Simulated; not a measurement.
# GaHfRh, r2SCAN0: a self-consistent calculation at fixed positions

Program: an electronic-structure code (development build), plane waves with its own PAW datasets. The cell is a known structure type with other elements put in, then strained and with its atoms displaced. It was generated, and needn't be a real material.

## Input

Lengths are in Å, energies in eV and positions fractional. Keys for the starting density, mixing and convergence are left out.

```yaml
crystal:
  lattice:
    - [-0.065302, 2.81468, 2.904112]
    - [3.000955, -0.062482, 2.901292]
    - [2.996125, 2.80703, -0.057652]
  atoms:
    - { symbol: Ga, position: [0.511563, 0.501212, 0.493157], spin: 0.0 }
    - { symbol: Hf, position: [0.995278, 0.993068, 0.990406], spin: 0.0 }
    - { symbol: Rh, position: [0.245844, 0.256485, 0.25319], spin: 1.0 }
kpoints:
  mp_grid: { grid: [3, 3, 3], shift: [0, 0, 0] }
magnetization:
  spin_polarized: true
scf:
  occupations: { method: fermi_dirac }
hamiltonian:
  pseudopotentials: { kind: paw }
  xc: r2scan0
basis:
  ecutwfc: 500
```

## Result

The hybrid ran on the mesh above. Its free energy and density were then corrected to a 5×5×5 mesh, by adding the change that an r2SCAN run showed between the two meshes.

- Free energy: -25933.2103 eV per cell, -8644.4034 eV per atom (its zero depends on the PAW datasets)
- Valence electrons: 56
- k-points at the start of the run: 14
- Spin: collinear
- Total spin moment of the cell: about 1.0 μB

Electrons near each atom are the smooth valence density's integral over a sphere (radii in Å: Ga 1.40, Hf 1.40, Rh 1.40). The spheres may overlap, only waves up to 11 Å⁻¹ are summed, and the values aren't ionic charges. The spin moments are the program's own, from other spheres that don't overlap.

| Atom | Electrons | Spin moment, μB |
|---|---|---|
| Ga 1 | 12.47 | 0.12 |
| Hf 2 | 24.19 | 0.28 |
| Rh 3 | 17.03 | 0.02 |

Long-wave Fourier components of the smooth valence density, as its integral over the cell times exp(-iG·r), in electrons:

| h k l | d, Å | Re | Im |
|---|---|---|---|
| 0 1 0 | 3.412 | 8.51 | -11.0 |
| 1 0 0 | 3.412 | 9.36 | -10.6 |
| 0 0 1 | 3.402 | 8.74 | -11.2 |
| 1 1 1 | 3.314 | 9.12 | 14.5 |
| 0 1 1 | 3.030 | 15.7 | 2.80 |
| 1 1 0 | 2.931 | 15.4 | 0.67 |
| 1 0 1 | 2.841 | 15.2 | 1.17 |
| 1 0 -1 | 2.129 | 27.5 | -0.90 |
| 1 -1 0 | 2.098 | 27.1 | -0.17 |
| 1 2 1 | 2.085 | 26.7 | 1.40 |
| 0 1 -1 | 2.060 | 26.6 | -0.71 |
| 1 1 2 | 2.048 | 26.2 | 2.08 |
| 2 1 1 | 2.020 | 25.9 | 1.19 |
| 1 -1 -1 | 1.830 | 3.92 | 5.49 |

A later search on this cell and these settings reached a state 1.6 meV per atom lower, so the state above isn't the ground state.
